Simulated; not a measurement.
# As2Cu6S8, r2SCAN: a self-consistent calculation at fixed positions

Program: an electronic-structure code (development build), plane waves with its own PAW datasets. The cell matches entry 9014599 of the Crystallography Open Database, at 1.020 times its volume per atom.

## Input

Lengths are in Å, energies in eV and positions fractional. Keys for the starting density, mixing and convergence are left out.

```yaml
crystal:
  lattice:
    - [7.449045, 0.0, 0.0]
    - [0.0, 6.471477, 0.0]
    - [0.0, 0.0, 6.186563]
  atoms:
    - { symbol: As, position: [0.0, 0.1726, 0.0014] }
    - { symbol: As, position: [0.5, 0.8274, 0.5014] }
    - { symbol: Cu, position: [0.0, 0.8467, 0.5016] }
    - { symbol: Cu, position: [0.5, 0.1533, 0.0016] }
    - { symbol: Cu, position: [0.7523, 0.6745, 0.0097] }
    - { symbol: Cu, position: [0.7477, 0.3255, 0.5097] }
    - { symbol: Cu, position: [0.2477, 0.6745, 0.0097] }
    - { symbol: Cu, position: [0.2523, 0.3255, 0.5097] }
    - { symbol: S, position: [0.0, 0.1777, 0.3589] }
    - { symbol: S, position: [0.5, 0.8223, 0.8589] }
    - { symbol: S, position: [0.0, 0.8517, 0.8763] }
    - { symbol: S, position: [0.5, 0.1483, 0.3763] }
    - { symbol: S, position: [0.7436, 0.6648, 0.3811] }
    - { symbol: S, position: [0.7564, 0.3352, 0.8811] }
    - { symbol: S, position: [0.2564, 0.6648, 0.3811] }
    - { symbol: S, position: [0.2436, 0.3352, 0.8811] }
kpoints:
  mp_grid: { grid: [3, 3, 3], shift: [0.5, 0.0, 0.5] }
magnetization:
  spin_polarized: false
scf:
  occupations: { method: fermi_dirac }
  lower_state_search: "off"
hamiltonian:
  pseudopotentials: { kind: paw }
  xc: r2scan
basis:
  ecutwfc: 500
```

## Result

- Free energy: -56767.5027 eV per cell, -3547.9689 eV per atom (its zero depends on the PAW datasets)
- Energy extrapolated to zero smearing: -56767.4970 eV per cell
- Valence electrons: 192
- k-points at the start of the run: 8
- Spin: not polarised

Electrons near each atom are the smooth valence density's integral over a sphere (radii in Å: As 1.40, Cu 1.40, S 1.32). The spheres may overlap, only waves up to 11 Å⁻¹ are summed, and the values aren't ionic charges.

| Atom | Electrons |
|---|---|
| As 1 | 14.51 |
| As 2 | 14.51 |
| Cu 3 | 18.65 |
| Cu 4 | 18.65 |
| Cu 5 | 18.72 |
| Cu 6 | 18.72 |
| Cu 7 | 18.72 |
| Cu 8 | 18.72 |
| S 9 | 5.52 |
| S 10 | 5.52 |
| S 11 | 5.49 |
| S 12 | 5.49 |
| S 13 | 5.47 |
| S 14 | 5.47 |
| S 15 | 5.47 |
| S 16 | 5.47 |

Long-wave Fourier components of the smooth valence density, as its integral over the cell times exp(-iG·r), in electrons:

| h k l | d, Å | Re | Im |
|---|---|---|---|
| 0 1 0 | 6.471 | 0.52 | 0.00 |
| 1 1 0 | 4.885 | 0.00 | 5.34 |
| 1 -1 0 | 4.885 | 0.00 | -5.34 |
| 1 0 1 | 4.759 | -6.95 | -0.09 |
| 1 0 -1 | 4.759 | -6.95 | 0.09 |
| 0 1 1 | 4.472 | 2.35 | 9.51 |
| 0 1 -1 | 4.472 | -2.35 | 9.51 |
| 1 1 1 | 3.834 | -7.23 | 0.40 |
| 1 1 -1 | 3.834 | -7.23 | -0.40 |
| 1 -1 1 | 3.834 | -7.23 | 0.40 |
| 1 -1 -1 | 3.834 | -7.23 | -0.40 |
| 2 0 0 | 3.724 | -9.48 | 0.00 |
| 0 2 0 | 3.236 | -68.1 | 0.00 |
| 2 1 0 | 3.228 | 66.3 | 0.00 |

This state isn't known to be the ground state.
